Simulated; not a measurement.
# Bi2O4ClEu, r2SCAN: a self-consistent calculation at fixed positions

Program: an electronic-structure code (development build), plane waves with its own PAW datasets. The cell matches entry 1526491 of the Crystallography Open Database, at 1.042 times its volume per atom.

## Input

Lengths are in Å, energies in eV and positions fractional. Keys for the starting density, mixing and convergence are left out.

```yaml
crystal:
  lattice:
    - [3.934801, 0.0, 0.0]
    - [0.0, 3.934801, 0.0]
    - [0.0, 0.0, 9.057302]
  atoms:
    - { symbol: Bi, position: [0.5, 0.5, 0.7172] }
    - { symbol: Bi, position: [0.5, 0.5, 0.2828] }
    - { symbol: O, position: [0.5, 0.0, 0.842] }
    - { symbol: O, position: [0.0, 0.5, 0.842] }
    - { symbol: O, position: [0.5, 0.0, 0.158] }
    - { symbol: O, position: [0.0, 0.5, 0.158] }
    - { symbol: Cl, position: [0.0, 0.0, 0.5] }
    - { symbol: Eu, position: [0.0, 0.0, 0.0] }
kpoints:
  mp_grid: { grid: [5, 5, 2], shift: [0.5, 0.5, 0.5] }
magnetization:
  spin_polarized: false
scf:
  occupations: { method: fermi_dirac, width: 0.0242 }
  lower_state_search: standard
hamiltonian:
  pseudopotentials: { kind: paw }
  xc: r2scan
basis:
  ecutwfc: 500
```

## Result

- Free energy: -36959.5571 eV per cell, -4619.9446 eV per atom (its zero depends on the PAW datasets)
- Energy extrapolated to zero smearing: -36959.5571 eV per cell
- Valence electrons: 78
- k-points at the start of the run: 25 (the crystal's symmetry wasn't imposed)
- Spin: not polarised

Electrons near each atom are the smooth valence density's integral over a sphere (radii in Å: Bi 1.40, O 0.95, Cl 1.28, Eu 1.40). The spheres may overlap, only waves up to 11 Å⁻¹ are summed, and the values aren't ionic charges.

| Atom | Electrons |
|---|---|
| Bi 1 | 12.63 |
| Bi 2 | 12.63 |
| O 3 | 5.69 |
| O 4 | 5.69 |
| O 5 | 5.69 |
| O 6 | 5.69 |
| Cl 7 | 6.20 |
| Eu 8 | 14.66 |

Long-wave Fourier components of the smooth valence density, as its integral over the cell times exp(-iG·r), in electrons:

| h k l | d, Å | Re | Im |
|---|---|---|---|
| 0 0 1 | 9.057 | 16.3 | 0.00 |
| 0 0 2 | 4.529 | -10.5 | 0.00 |
| 0 1 0 | 3.935 | -3.10 | 0.00 |
| 1 0 0 | 3.935 | -3.10 | 0.00 |
| 0 1 1 | 3.609 | 10.6 | 0.00 |
| 0 1 -1 | 3.609 | 10.6 | 0.00 |
| 1 0 1 | 3.609 | 10.6 | 0.00 |
| 1 0 -1 | 3.609 | 10.6 | 0.00 |
| 0 0 3 | 3.019 | -2.77 | 0.00 |
| 0 1 2 | 2.970 | 27.1 | 0.00 |
| 0 1 -2 | 2.970 | 27.1 | 0.00 |
| 1 0 2 | 2.970 | 27.1 | 0.00 |
| 1 0 -2 | 2.970 | 27.1 | 0.00 |
| 1 1 0 | 2.782 | 9.20 | 0.00 |

This state isn't known to be the ground state.
